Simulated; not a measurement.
# Se8La4Cu4, PBE: a self-consistent calculation at fixed positions

Program: an electronic-structure code (development build), plane waves with its own PAW datasets. The cell is a crystal's, with a point defect. It was generated, and needn't be a real material.

## Input

Lengths are in Å, energies in eV and positions fractional. Keys for the starting density, mixing and convergence are left out.

```yaml
crystal:
  lattice:
    - [6.886608, 0.036533, 0.203054]
    - [0.040648, 7.225284, -0.14533]
    - [-0.746828, -0.141999, 7.119725]
  atoms:
    - { symbol: Se, position: [0.585461, 0.282655, 0.004435] }
    - { symbol: Se, position: [0.41075, 0.770726, 0.505181] }
    - { symbol: Se, position: [0.41669, 0.734551, 0.994691] }
    - { symbol: Se, position: [0.597224, 0.223769, 0.505696] }
    - { symbol: La, position: [0.290865, 0.083446, 0.210444] }
    - { symbol: La, position: [0.699003, 0.563655, 0.299628] }
    - { symbol: La, position: [0.672141, 0.955976, 0.811455] }
    - { symbol: La, position: [0.307604, 0.450762, 0.696378] }
    - { symbol: Se, position: [0.087213, 0.385251, 0.289039] }
    - { symbol: Se, position: [0.927079, 0.889833, 0.233393] }
    - { symbol: Se, position: [0.909216, 0.607814, 0.727183] }
    - { symbol: Cu, position: [0.088054, 0.105464, 0.768089] }
    - { symbol: Cu, position: [0.069587, 0.646725, 0.048085] }
    - { symbol: Cu, position: [0.927895, 0.157481, 0.452798] }
    - { symbol: Cu, position: [0.920145, 0.325803, 0.943055] }
    - { symbol: Se, position: [0.064978, 0.829785, 0.541728] }
kpoints:
  mp_grid: { grid: [3, 3, 3], shift: [0.0, 0.5, 0.5] }
magnetization:
  spin_polarized: false
scf:
  occupations: { method: fermi_dirac }
  lower_state_search: "off"
hamiltonian:
  pseudopotentials: { kind: paw }
  xc: pbe
basis:
  ecutwfc: 420
```

## Result

- Free energy: -95267.8035 eV per cell, -5954.2377 eV per atom (its zero depends on the PAW datasets)
- Energy extrapolated to zero smearing: -95267.7165 eV per cell
- Valence electrons: 248
- k-points at the start of the run: 14
- Spin: not polarised

Electrons near each atom are the smooth valence density's integral over a sphere (radii in Å: Se 1.40, La 1.40, Cu 1.40). The spheres may overlap, only waves up to 11 Å⁻¹ are summed, and the values aren't ionic charges.

| Atom | Electrons |
|---|---|
| Se 1 | 15.22 |
| Se 2 | 15.25 |
| Se 3 | 15.17 |
| Se 4 | 15.20 |
| La 5 | 8.31 |
| La 6 | 8.21 |
| La 7 | 8.28 |
| La 8 | 8.22 |
| Se 9 | 15.29 |
| Se 10 | 15.29 |
| Se 11 | 15.19 |
| Cu 12 | 18.52 |
| Cu 13 | 18.58 |
| Cu 14 | 18.72 |
| Cu 15 | 18.59 |
| Se 16 | 15.27 |

Long-wave Fourier components of the smooth valence density, as the integral over the cell of the density times exp(-iG·r), in electrons:

| h k l | d, Å | Re | Im |
|---|---|---|---|
| 0 1 0 | 7.221 | 0.27 | -6.92 |
| 0 0 1 | 7.134 | 0.39 | 3.64 |
| 1 0 0 | 6.870 | 52.7 | 0.61 |
| 0 1 -1 | 5.179 | -28.0 | -0.58 |
| 1 0 -1 | 5.144 | -0.30 | 0.39 |
| 1 1 0 | 4.995 | 25.3 | -6.30 |
| 0 1 1 | 4.977 | -22.8 | 3.36 |
| 1 -1 0 | 4.959 | -22.8 | 4.51 |
| 1 0 1 | 4.774 | -0.58 | -1.21 |
| 1 1 -1 | 4.259 | -27.1 | -1.54 |
| 1 -1 -1 | 4.124 | -20.6 | -2.77 |
| 1 -1 1 | 4.022 | -18.5 | -4.84 |
| 1 1 1 | 3.943 | -6.30 | 0.85 |
| 0 2 0 | 3.610 | -47.3 | -10.6 |

This state isn't known to be the ground state.
